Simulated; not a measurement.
# ZnS, PBE: a self-consistent calculation at fixed positions

Program: an electronic-structure code (development build), plane waves with its own PAW datasets. The cell is a known structure type with other elements put in, at an estimated volume. It was generated, and needn't be a real material.

## Input

Lengths are in Å, energies in eV and positions fractional. Keys for the starting density, mixing and convergence are left out.

```yaml
crystal:
  lattice:
    - [0.0, 2.605144, 2.605144]
    - [2.605144, 0.0, 2.605144]
    - [2.605144, 2.605144, 0.0]
  atoms:
    - { symbol: Zn, position: [0.0, 0.0, 0.0] }
    - { symbol: S, position: [0.5, 0.5, 0.5] }
kpoints:
  mp_grid: { grid: [6, 6, 6], shift: [0.0, 0.0, 0.0] }
magnetization:
  spin_polarized: false
scf:
  occupations: { method: fermi_dirac }
  lower_state_search: "off"
hamiltonian:
  pseudopotentials: { kind: paw }
  xc: pbe
basis:
  ecutwfc: 420
```

## Result

- Free energy: -4222.0647 eV per cell, -2111.0323 eV per atom (its zero depends on the PAW datasets)
- Energy extrapolated to zero smearing: -4222.0596 eV per cell
- Valence electrons: 18
- k-points at the start of the run: 16
- Spin: not polarised

Electrons near each atom are the smooth valence density's integral over a sphere (radii in Å: Zn 1.40, S 1.32). The spheres may overlap, only waves up to 11 Å⁻¹ are summed, and the values aren't ionic charges.

| Atom | Electrons |
|---|---|
| Zn 1 | 11.07 |
| S 2 | 5.29 |

Long-wave Fourier components of the smooth valence density, as its integral over the cell times exp(-iG·r), in electrons:

| h k l | d, Å | Re | Im |
|---|---|---|---|
| 0 0 1 | 3.008 | 5.74 | 0.00 |
| 0 1 0 | 3.008 | 5.74 | 0.00 |
| 1 0 0 | 3.008 | 5.74 | 0.00 |
| 1 1 1 | 3.008 | 5.74 | 0.00 |
| 0 1 1 | 2.605 | 9.69 | 0.00 |
| 1 0 1 | 2.605 | 9.69 | 0.00 |
| 1 1 0 | 2.605 | 9.69 | 0.00 |
| 0 1 -1 | 1.842 | 6.48 | 0.00 |
| 1 0 -1 | 1.842 | 6.48 | 0.00 |
| 1 1 2 | 1.842 | 6.48 | 0.00 |
| 1 2 1 | 1.842 | 6.48 | 0.00 |
| 1 -1 0 | 1.842 | 6.48 | 0.00 |
| 2 1 1 | 1.842 | 6.48 | 0.00 |
| 0 1 2 | 1.571 | 5.11 | 0.00 |

This state isn't known to be the ground state.
